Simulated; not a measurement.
# Cl6Y4F2, a composed functional: a self-consistent calculation at fixed positions

Program: an electronic-structure code (development build), plane waves with its own PAW datasets. The cell is a known structure type with other elements put in, at an estimated volume, with no exact symmetry. It was generated, and needn't be a real material.

## Input

Lengths are in Å, energies in eV and positions fractional. Keys for the starting density, mixing and convergence are left out.

```yaml
crystal:
  lattice:
    - [-0.04767077, 3.77643871, -0.10919951]
    - [7.86496066, -1.98247252, 0.1524898]
    - [-3.01170789, 2.17596381, -9.12532113]
  atoms:
    - { symbol: Cl, position: [0.756616, 0.655474, 0.118741] }
    - { symbol: Cl, position: [0.229735, 0.329584, 0.886895] }
    - { symbol: Cl, position: [0.945607, 0.62469, 0.726148] }
    - { symbol: Cl, position: [0.067499, 0.36468, 0.26504] }
    - { symbol: Cl, position: [0.653283, 0.820418, 0.490744] }
    - { symbol: Cl, position: [0.347953, 0.184452, 0.510752] }
    - { symbol: "Y", position: [0.141989, 0.97725, 0.702365] }
    - { symbol: "Y", position: [0.870808, 0.025086, 0.291854] }
    - { symbol: F, position: [0.576183, 0.985683, 0.83209] }
    - { symbol: F, position: [0.463441, 0.006558, 0.167062] }
    - { symbol: "Y", position: [0.389895, 0.76388, 0.942712] }
    - { symbol: "Y", position: [0.594577, 0.220178, 0.053236] }
kpoints:
  mp_grid: { grid: [5, 3, 2], shift: [0.5, 0.5, 0.0] }
magnetization:
  spin_polarized: false
scf:
  occupations: { method: gaussian, width: 0.0718 }
  lower_state_search: "off"
hamiltonian:
  pseudopotentials: { kind: paw }
  xc: { exchange: { pbe: 0.17, rpw86: 0.83 }, correlation: pbe }
basis:
  ecutwfc: 420
```

## Result

- Free energy: -23725.9528 eV per cell, -1977.1627 eV per atom (its zero depends on the PAW datasets)
- Energy extrapolated to zero smearing: -23725.9396 eV per cell
- Valence electrons: 100
- k-points at the start of the run: 16
- Spin: not polarised

Electrons near each atom are the smooth valence density's integral over a sphere (radii in Å: Cl 1.28, Y 1.40, F 0.96). The spheres may overlap, only waves up to 11 Å⁻¹ are summed, and the values aren't ionic charges.

| Atom | Electrons |
|---|---|
| Cl 1 | 6.26 |
| Cl 2 | 6.29 |
| Cl 3 | 6.25 |
| Cl 4 | 6.28 |
| Cl 5 | 6.28 |
| Cl 6 | 6.27 |
| Y 7 | 8.94 |
| Y 8 | 8.96 |
| F 9 | 6.79 |
| F 10 | 6.80 |
| Y 11 | 8.91 |
| Y 12 | 8.96 |

Long-wave Fourier components of the smooth valence density, as its integral over the cell times exp(-iG·r), in electrons:

| h k l | d, Å | Re | Im |
|---|---|---|---|
| 0 0 1 | 9.022 | 14.9 | 0.00 |
| 0 1 0 | 7.417 | 24.6 | -0.35 |
| 0 1 -1 | 6.937 | 6.04 | -0.10 |
| 0 1 1 | 4.991 | -13.0 | -0.41 |
| 0 1 -2 | 4.567 | -6.86 | -0.14 |
| 0 0 2 | 4.511 | -5.76 | -0.93 |
| 0 2 -1 | 3.904 | -4.48 | -0.89 |
| 0 2 0 | 3.708 | 1.23 | -1.12 |
| 1 -1 1 | 3.684 | -5.80 | 0.61 |
| 1 0 0 | 3.595 | -8.60 | 0.26 |
| 1 0 1 | 3.560 | -1.21 | 0.68 |
| 1 -1 0 | 3.496 | -4.17 | 1.58 |
| 0 2 -2 | 3.469 | -18.2 | 0.95 |
| 0 1 2 | 3.396 | -5.86 | -0.31 |

This state isn't known to be the ground state.
